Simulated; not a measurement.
# Er6HgTi, a composed functional: a self-consistent calculation at fixed positions

Program: an electronic-structure code (development build), plane waves with its own PAW datasets. The cell is disordered. It was generated, and needn't be a real material.

## Input

Lengths are in Å, energies in eV and positions fractional. Keys for the starting density, mixing and convergence are left out.

```yaml
crystal:
  lattice:
    - [7.474642, -0.356864, 0.087804]
    - [-0.618885, 6.367279, -0.543555]
    - [0.934683, -0.098239, 5.218648]
  atoms:
    - { symbol: Er, position: [0.989344, 0.529202, 0.451679] }
    - { symbol: Er, position: [0.779264, 0.6636, 0.022176] }
    - { symbol: Er, position: [0.54748, 0.382236, 0.486698] }
    - { symbol: Er, position: [0.244097, 0.623357, 0.901472] }
    - { symbol: Er, position: [0.181508, 0.09911, 0.32056] }
    - { symbol: Er, position: [0.551484, 0.041142, 0.891365] }
    - { symbol: Hg, position: [0.819001, 0.111314, 0.229595] }
    - { symbol: Ti, position: [0.443302, 0.804668, 0.390202] }
kpoints:
  mp_grid: { grid: [3, 3, 4], shift: [0.5, 0.5, 0.0] }
magnetization:
  spin_polarized: false
scf:
  occupations: { method: gaussian, width: 0.1989 }
  lower_state_search: "off"
hamiltonian:
  pseudopotentials: { kind: paw }
  xc: { exchange: { rpw86: 0.66, pbe: 0.34 }, correlation: pbe }
basis:
  ecutwfc: 420
```

## Result

- Free energy: -89160.7214 eV per cell, -11145.0902 eV per atom (its zero depends on the PAW datasets)
- Energy extrapolated to zero smearing: -89159.6080 eV per cell
- Valence electrons: 164
- k-points at the start of the run: 19
- Spin: not polarised

Electrons near each atom are the smooth valence density's integral over a sphere (radii in Å: Er 1.40, Hg 1.40, Ti 1.40). The spheres may overlap, only waves up to 11 Å⁻¹ are summed, and the values aren't ionic charges.

| Atom | Electrons |
|---|---|
| Er 1 | 20.11 |
| Er 2 | 20.08 |
| Er 3 | 20.11 |
| Er 4 | 20.06 |
| Er 5 | 20.05 |
| Er 6 | 20.09 |
| Hg 7 | 18.76 |
| Ti 8 | 10.75 |

Long-wave Fourier components of the smooth valence density, as its integral over the cell times exp(-iG·r), in electrons:

| h k l | d, Å | Re | Im |
|---|---|---|---|
| 1 0 0 | 7.292 | -7.97 | 7.84 |
| 0 1 0 | 6.325 | -5.83 | 2.93 |
| 0 0 1 | 5.184 | -1.73 | -27.1 |
| 1 -1 0 | 5.105 | -21.3 | -4.34 |
| 1 0 1 | 4.623 | 2.95 | -10.2 |
| 1 1 0 | 4.506 | -9.83 | 6.21 |
| 0 1 -1 | 4.208 | 32.0 | 41.8 |
| 1 -1 1 | 4.062 | -6.26 | -3.02 |
| 1 0 -1 | 3.915 | -11.9 | 32.5 |
| 0 1 1 | 3.836 | 0.44 | 10.4 |
| 2 0 0 | 3.646 | -2.40 | -7.91 |
| 1 1 1 | 3.472 | -37.8 | 9.42 |
| 2 -1 0 | 3.345 | 10.5 | 8.56 |
| 1 1 -1 | 3.335 | 12.2 | 21.6 |

This state isn't known to be the ground state.
